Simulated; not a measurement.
# Co4Pr4Al2, PBE: a self-consistent calculation at fixed positions

Program: an electronic-structure code (development build), plane waves with its own PAW datasets. The cell is strained, with displaced atoms. It was generated, and needn't be a real material.

## Input

Lengths are in Å, energies in eV and positions fractional. Keys for the starting density, mixing and convergence are left out.

```yaml
crystal:
  lattice:
    - [4.617587, 2.626628, -0.030761]
    - [4.715012, -2.793287, 0.008551]
    - [1.828871, 0.020436, -7.300164]
  atoms:
    - { symbol: Co, position: [0.29771, 0.974039, 0.983787] }
    - { symbol: Co, position: [0.026542, 0.698505, 0.502718] }
    - { symbol: Co, position: [0.745371, 0.968637, 0.008579] }
    - { symbol: Co, position: [0.982725, 0.29488, 0.496457] }
    - { symbol: Pr, position: [0.495851, 0.206617, 0.653839] }
    - { symbol: Pr, position: [0.794157, 0.51337, 0.850855] }
    - { symbol: Pr, position: [0.506551, 0.804632, 0.353524] }
    - { symbol: Pr, position: [0.217781, 0.490034, 0.152019] }
    - { symbol: Al, position: [0.118572, 0.893254, 0.734193] }
    - { symbol: Al, position: [0.904937, 0.108373, 0.243943] }
kpoints:
  mp_grid: { grid: [4, 4, 3], shift: [0.5, 0.0, 0.0] }
magnetization:
  spin_polarized: false
scf:
  occupations: { method: fermi_dirac }
  lower_state_search: "off"
hamiltonian:
  pseudopotentials: { kind: paw }
  xc: pbe
basis:
  ecutwfc: 420
```

## Result

- Free energy: -49319.5121 eV per cell, -4931.9512 eV per atom (its zero depends on the PAW datasets)
- Energy extrapolated to zero smearing: -49318.8153 eV per cell
- Valence electrons: 126
- k-points at the start of the run: 24
- Spin: not polarised

Electrons near each atom are the smooth valence density's integral over a sphere (radii in Å: Co 1.39, Pr 1.40, Al 1.40). The spheres may overlap, only waves up to 11 Å⁻¹ are summed, and the values aren't ionic charges.

| Atom | Electrons |
|---|---|
| Co 1 | 16.85 |
| Co 2 | 16.87 |
| Co 3 | 16.83 |
| Co 4 | 16.88 |
| Pr 5 | 10.59 |
| Pr 6 | 10.59 |
| Pr 7 | 10.59 |
| Pr 8 | 10.58 |
| Al 9 | 2.42 |
| Al 10 | 2.36 |

Long-wave Fourier components of the smooth valence density, as the integral over the cell of the density times exp(-iG·r), in electrons:

| h k l | d, Å | Re | Im |
|---|---|---|---|
| 0 0 1 | 7.295 | -0.29 | 0.86 |
| 0 1 0 | 4.727 | 10.7 | 5.20 |
| 1 0 0 | 4.570 | 13.7 | -0.41 |
| 1 1 0 | 4.521 | -18.3 | 0.05 |
| 1 1 1 | 4.351 | 1.54 | -0.18 |
| 0 1 1 | 4.195 | 33.9 | 5.61 |
| 1 0 1 | 4.135 | -29.9 | 1.22 |
| 0 1 -1 | 3.773 | 15.9 | 4.60 |
| 1 0 -1 | 3.655 | -14.0 | 1.88 |
| 0 0 2 | 3.648 | 43.8 | 1.44 |
| 1 1 -1 | 3.479 | -1.94 | 0.06 |
| 1 1 2 | 3.256 | 19.5 | -2.08 |
| 0 1 2 | 3.064 | 8.41 | 6.30 |
| 1 0 2 | 3.062 | 15.6 | -0.20 |

This state isn't known to be the ground state. Spin polarisation was switched off, and a magnetic state may lie much lower.
